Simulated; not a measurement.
# Cs2SnAgCl6, r2SCAN: a self-consistent calculation at fixed positions

Program: an electronic-structure code (development build), plane waves with its own PAW datasets. The cell is a known structure type with other elements put in, then strained and with its atoms displaced. It was generated, and needn't be a real material.

## Input

Lengths are in Å, energies in eV and positions fractional. Keys for the starting density, mixing and convergence are left out.

```yaml
crystal:
  lattice:
    - [0.056744, 4.986765, 5.282953]
    - [5.423895, -0.279746, 5.619443]
    - [5.2005, 5.09986, -0.056351]
  atoms:
    - { symbol: Cs, position: [0.25624, 0.245422, 0.230293] }
    - { symbol: Cs, position: [0.749905, 0.762402, 0.755652] }
    - { symbol: Sn, position: [0.00231, 0.012014, 0.989169] }
    - { symbol: Ag, position: [0.515197, 0.521597, 0.485344] }
    - { symbol: Cl, position: [0.758582, 0.227826, 0.253269] }
    - { symbol: Cl, position: [0.197227, 0.757512, 0.291186] }
    - { symbol: Cl, position: [0.22536, 0.775841, 0.755626] }
    - { symbol: Cl, position: [0.765295, 0.229723, 0.740633] }
    - { symbol: Cl, position: [0.212976, 0.247809, 0.770699] }
    - { symbol: Cl, position: [0.753788, 0.760262, 0.242971] }
kpoints:
  mp_grid: { grid: [3, 3, 3], shift: [0.5, 0.0, 0.5] }
magnetization:
  spin_polarized: false
scf:
  occupations: { method: fermi_dirac }
  lower_state_search: "off"
hamiltonian:
  pseudopotentials: { kind: paw }
  xc: r2scan
basis:
  ecutwfc: 500
```

## Result

- Free energy: -31530.7076 eV per cell, -3153.0708 eV per atom (its zero depends on the PAW datasets)
- Energy extrapolated to zero smearing: -31530.6707 eV per cell
- Valence electrons: 93
- k-points at the start of the run: 14
- Spin: not polarised

Electrons near each atom are the smooth valence density's integral over a sphere (radii in Å: Cs 1.40, Sn 1.40, Ag 1.40, Cl 1.28). The spheres may overlap, only waves up to 11 Å⁻¹ are summed, and the values aren't ionic charges.

| Atom | Electrons |
|---|---|
| Cs 1 | 6.68 |
| Cs 2 | 6.68 |
| Sn 3 | 12.16 |
| Ag 4 | 17.86 |
| Cl 5 | 6.23 |
| Cl 6 | 6.23 |
| Cl 7 | 6.25 |
| Cl 8 | 6.25 |
| Cl 9 | 6.24 |
| Cl 10 | 6.23 |

Long-wave Fourier components of the smooth valence density, as its integral over the cell times exp(-iG·r), in electrons:

| h k l | d, Å | Re | Im |
|---|---|---|---|
| 0 1 0 | 6.452 | -0.96 | 1.47 |
| 0 0 1 | 6.105 | -4.87 | -0.66 |
| 1 1 1 | 6.014 | -5.30 | 2.11 |
| 1 0 0 | 5.941 | -0.11 | 2.01 |
| 1 1 0 | 5.463 | 26.5 | -2.90 |
| 0 1 1 | 5.277 | 26.7 | -2.03 |
| 1 0 1 | 5.171 | 26.7 | 0.99 |
| 0 1 -1 | 3.899 | 23.4 | -6.67 |
| 1 2 1 | 3.894 | 23.3 | -4.33 |
| 1 -1 0 | 3.748 | 23.9 | 1.15 |
| 1 0 -1 | 3.703 | 22.3 | -4.16 |
| 1 1 2 | 3.641 | 22.8 | 0.59 |
| 2 1 1 | 3.627 | 22.9 | -5.99 |
| 1 2 0 | 3.396 | -5.09 | 3.40 |

This state isn't known to be the ground state.
